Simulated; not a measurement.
# Fe2Sb2, PBE +U: a self-consistent calculation at fixed positions

Program: an electronic-structure code (development build), plane waves with its own PAW datasets. The cell is a known structure type with other elements put in, at an estimated volume. It was generated, and needn't be a real material.

## Input

Lengths are in Å, energies in eV and positions fractional. Keys for the starting density, mixing and convergence are left out.

```yaml
crystal:
  lattice:
    - [2.81470894, 2.81470894, 0.0]
    - [-2.81470894, 2.81470894, 0.0]
    - [0.0, 0.0, 5.62941787]
  atoms:
    - { symbol: Fe, position: [0.0, 0.0, 0.0], spin: 5.0 }
    - { symbol: Fe, position: [0.5, 0.5, 0.5], spin: 5.0 }
    - { symbol: Sb, position: [0.0, 0.0, 0.5] }
    - { symbol: Sb, position: [0.5, 0.5, 0.0] }
kpoints:
  mp_grid: { grid: [5, 5, 3], shift: [0.0, 0.0, 0.5] }
magnetization:
  spin_polarized: true
scf:
  occupations: { method: fermi_dirac }
hamiltonian:
  pseudopotentials: { kind: paw }
  xc: pbe
  hubbard:
    projectors: all-electron-ortho-atomic
    sites: [{ species: Fe, l: d, u_eff: 3.18 }]
basis:
  ecutwfc: 420
```

## Result

- Free energy: -21925.2724 eV per cell, -5481.3181 eV per atom (its zero depends on the PAW datasets)
- Energy extrapolated to zero smearing: -21925.2449 eV per cell
- Valence electrons: 62
- k-points at the start of the run: 38 (the crystal's symmetry wasn't imposed)
- Spin: collinear
- Total spin moment of the cell: about 6.1 μB

Electrons near each atom are the smooth valence density's integral over a sphere (radii in Å: Fe 1.40, Sb 1.40). The spheres may overlap, only waves up to 11 Å⁻¹ are summed, and the values aren't ionic charges. The spin moments are the program's own, from other spheres that don't overlap.

| Atom | Electrons | Spin moment, μB |
|---|---|---|
| Fe 1 | 15.17 | 3.14 |
| Fe 2 | 15.17 | 3.18 |
| Sb 3 | 13.12 | -0.09 |
| Sb 4 | 13.12 | -0.19 |

Long-wave Fourier components of the smooth valence density, as its integral over the cell times exp(-iG·r), in electrons:

| h k l | d, Å | Re | Im |
|---|---|---|---|
| 0 0 1 | 5.629 | 0.04 | 0.00 |
| 0 1 0 | 3.981 | -0.03 | 0.00 |
| 1 0 0 | 3.981 | -0.03 | 0.00 |
| 0 1 1 | 3.250 | 4.82 | 0.00 |
| 0 1 -1 | 3.250 | 4.82 | 0.00 |
| 1 0 1 | 3.250 | 4.82 | 0.00 |
| 1 0 -1 | 3.250 | 4.82 | 0.00 |
| 1 1 0 | 2.815 | 38.5 | 0.00 |
| 1 -1 0 | 2.815 | 38.6 | 0.00 |
| 0 0 2 | 2.815 | 38.6 | 0.00 |
| 1 -1 1 | 2.518 | -0.10 | 0.00 |
| 1 -1 -1 | 2.518 | -0.10 | 0.00 |
| 0 1 2 | 2.298 | 0.08 | 0.00 |
| 0 1 -2 | 2.298 | 0.08 | 0.00 |

This state isn't known to be the ground state.
